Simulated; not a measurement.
# Ag6Hg8P2, r2SCAN: a self-consistent calculation at fixed positions

Program: an electronic-structure code (development build), plane waves with its own PAW datasets. The cell is a known structure type with other elements put in, at an estimated volume. It was generated, and needn't be a real material.

## Input

Lengths are in Å, energies in eV and positions fractional. Keys for the starting density, mixing and convergence are left out.

```yaml
crystal:
  lattice:
    - [8.100433, 0.0, 0.0]
    - [0.0, 7.264649, 0.0]
    - [0.0, 0.0, 6.891777]
  atoms:
    - { symbol: Ag, position: [0.0, 0.645, 0.1202] }
    - { symbol: Ag, position: [0.5, 0.355, 0.6202] }
    - { symbol: Hg, position: [0.0, 0.3068, 0.2818] }
    - { symbol: Hg, position: [0.5, 0.6932, 0.7818] }
    - { symbol: Hg, position: [0.0, 0.5781, 0.7234] }
    - { symbol: Hg, position: [0.5, 0.4219, 0.2234] }
    - { symbol: Hg, position: [0.7193, 0.8426, 0.1926] }
    - { symbol: Hg, position: [0.7807, 0.1574, 0.6926] }
    - { symbol: Hg, position: [0.2807, 0.8426, 0.1926] }
    - { symbol: Hg, position: [0.2193, 0.1574, 0.6926] }
    - { symbol: Ag, position: [0.72864, 0.20168, 0.07035] }
    - { symbol: Ag, position: [0.77136, 0.79832, 0.57035] }
    - { symbol: Ag, position: [0.27136, 0.20168, 0.07035] }
    - { symbol: Ag, position: [0.22864, 0.79832, 0.57035] }
    - { symbol: P, position: [0.0, 0.3052, 0.5958] }
    - { symbol: P, position: [0.5, 0.6948, 0.0958] }
kpoints:
  mp_grid: { grid: [3, 3, 3], shift: [0.0, 0.0, 0.5] }
magnetization:
  spin_polarized: false
scf:
  occupations: { method: gaussian, width: 0.092 }
  lower_state_search: "off"
hamiltonian:
  pseudopotentials: { kind: paw }
  xc: r2scan
basis:
  ecutwfc: 500
```

## Result

- Free energy: -157752.6319 eV per cell, -9859.5395 eV per atom (its zero depends on the PAW datasets)
- Energy extrapolated to zero smearing: -157752.6317 eV per cell
- Valence electrons: 284
- k-points at the start of the run: 8
- Spin: not polarised

Electrons near each atom are the smooth valence density's integral over a sphere (radii in Å: Ag 1.40, Hg 1.40, P 1.39). The spheres may overlap, only waves up to 11 Å⁻¹ are summed, and the values aren't ionic charges.

| Atom | Electrons |
|---|---|
| Ag 1 | 18.04 |
| Ag 2 | 18.04 |
| Hg 3 | 18.86 |
| Hg 4 | 18.86 |
| Hg 5 | 18.87 |
| Hg 6 | 18.87 |
| Hg 7 | 18.85 |
| Hg 8 | 18.85 |
| Hg 9 | 18.85 |
| Hg 10 | 18.85 |
| Ag 11 | 18.08 |
| Ag 12 | 18.08 |
| Ag 13 | 18.08 |
| Ag 14 | 18.08 |
| P 15 | 5.96 |
| P 16 | 5.96 |

Long-wave Fourier components of the smooth valence density, as its integral over the cell times exp(-iG·r), in electrons:

| h k l | d, Å | Re | Im |
|---|---|---|---|
| 0 1 0 | 7.265 | -8.10 | 0.00 |
| 1 1 0 | 5.408 | 0.00 | 0.99 |
| 1 -1 0 | 5.408 | 0.00 | -0.99 |
| 1 0 1 | 5.249 | -6.70 | -2.44 |
| 1 0 -1 | 5.249 | -6.70 | 2.44 |
| 0 1 1 | 5.000 | 0.72 | -8.76 |
| 0 1 -1 | 5.000 | -0.72 | -8.76 |
| 1 1 1 | 4.255 | -9.77 | 2.44 |
| 1 1 -1 | 4.255 | -9.77 | -2.44 |
| 1 -1 1 | 4.255 | -9.77 | 2.44 |
| 1 -1 -1 | 4.255 | -9.77 | -2.44 |
| 2 0 0 | 4.050 | -17.4 | 0.00 |
| 0 2 0 | 3.632 | -86.1 | 0.00 |
| 2 1 0 | 3.538 | -98.3 | 0.00 |

This state isn't known to be the ground state.
